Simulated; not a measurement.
# CuO6TeBa2, r2SCAN: a self-consistent calculation at fixed positions

Program: an electronic-structure code (development build), plane waves with its own PAW datasets. The cell matches entry 1521262 of the Crystallography Open Database, at 0.979 times its volume per atom.

## Input

Lengths are in Å, energies in eV and positions fractional. Keys for the starting density, mixing and convergence are left out.

```yaml
crystal:
  lattice:
    - [-2.77516193, 2.77516193, 4.29039846]
    - [2.77516193, -2.77516193, 4.29039846]
    - [2.77516193, 2.77516193, -4.29039846]
  atoms:
    - { symbol: Cu, position: [0.0, 0.0, 0.0] }
    - { symbol: O, position: [0.244, 0.263, 0.507] }
    - { symbol: O, position: [0.263, 0.756, 0.019] }
    - { symbol: O, position: [0.756, 0.737, 0.493] }
    - { symbol: O, position: [0.737, 0.244, 0.981] }
    - { symbol: Te, position: [0.5, 0.5, 0.0] }
    - { symbol: O, position: [0.281, 0.281, 0.0] }
    - { symbol: O, position: [0.719, 0.719, 0.0] }
    - { symbol: Ba, position: [0.75, 0.25, 0.5] }
    - { symbol: Ba, position: [0.25, 0.75, 0.5] }
kpoints:
  mp_grid: { grid: [4, 4, 5], shift: [0.5, 0.5, 0.5] }
magnetization:
  spin_polarized: false
scf:
  occupations: { method: fermi_dirac }
  lower_state_search: "off"
hamiltonian:
  pseudopotentials: { kind: paw }
  xc: r2scan
basis:
  ecutwfc: 500
```

## Result

- Free energy: -28970.5333 eV per cell, -2897.0533 eV per atom (its zero depends on the PAW datasets)
- Energy extrapolated to zero smearing: -28970.4891 eV per cell
- Valence electrons: 91
- k-points at the start of the run: 40
- Spin: not polarised

Electrons near each atom are the smooth valence density's integral over a sphere (radii in Å: Cu 1.40, O 0.95, Te 1.40, Ba 1.40). The spheres may overlap, only waves up to 11 Å⁻¹ are summed, and the values aren't ionic charges.

| Atom | Electrons |
|---|---|
| Cu 1 | 18.72 |
| O 2 | 5.78 |
| O 3 | 5.78 |
| O 4 | 5.78 |
| O 5 | 5.78 |
| Te 6 | 15.48 |
| O 7 | 5.81 |
| O 8 | 5.81 |
| Ba 9 | 7.40 |
| Ba 10 | 7.40 |

Long-wave Fourier components of the smooth valence density, as its integral over the cell times exp(-iG·r), in electrons:

| h k l | d, Å | Re | Im |
|---|---|---|---|
| 0 1 0 | 4.660 | 1.98 | 0.00 |
| 0 1 -1 | 4.660 | 1.98 | 0.00 |
| 1 0 0 | 4.660 | 1.98 | 0.00 |
| 1 0 -1 | 4.660 | 1.98 | 0.00 |
| 1 1 -1 | 4.290 | 28.0 | 0.00 |
| 0 0 1 | 3.925 | 26.9 | 0.00 |
| 1 -1 0 | 3.925 | 26.9 | 0.00 |
| 2 0 -1 | 2.896 | 21.1 | 0.00 |
| 0 2 -1 | 2.896 | 21.1 | 0.00 |
| 1 1 0 | 2.896 | 21.1 | 0.00 |
| 1 1 -2 | 2.896 | 21.1 | 0.00 |
| 1 -1 1 | 2.775 | 19.9 | 0.00 |
| 1 -1 -1 | 2.775 | 19.9 | 0.00 |
| 1 2 -2 | 2.542 | 9.54 | 0.00 |

This state isn't known to be the ground state.
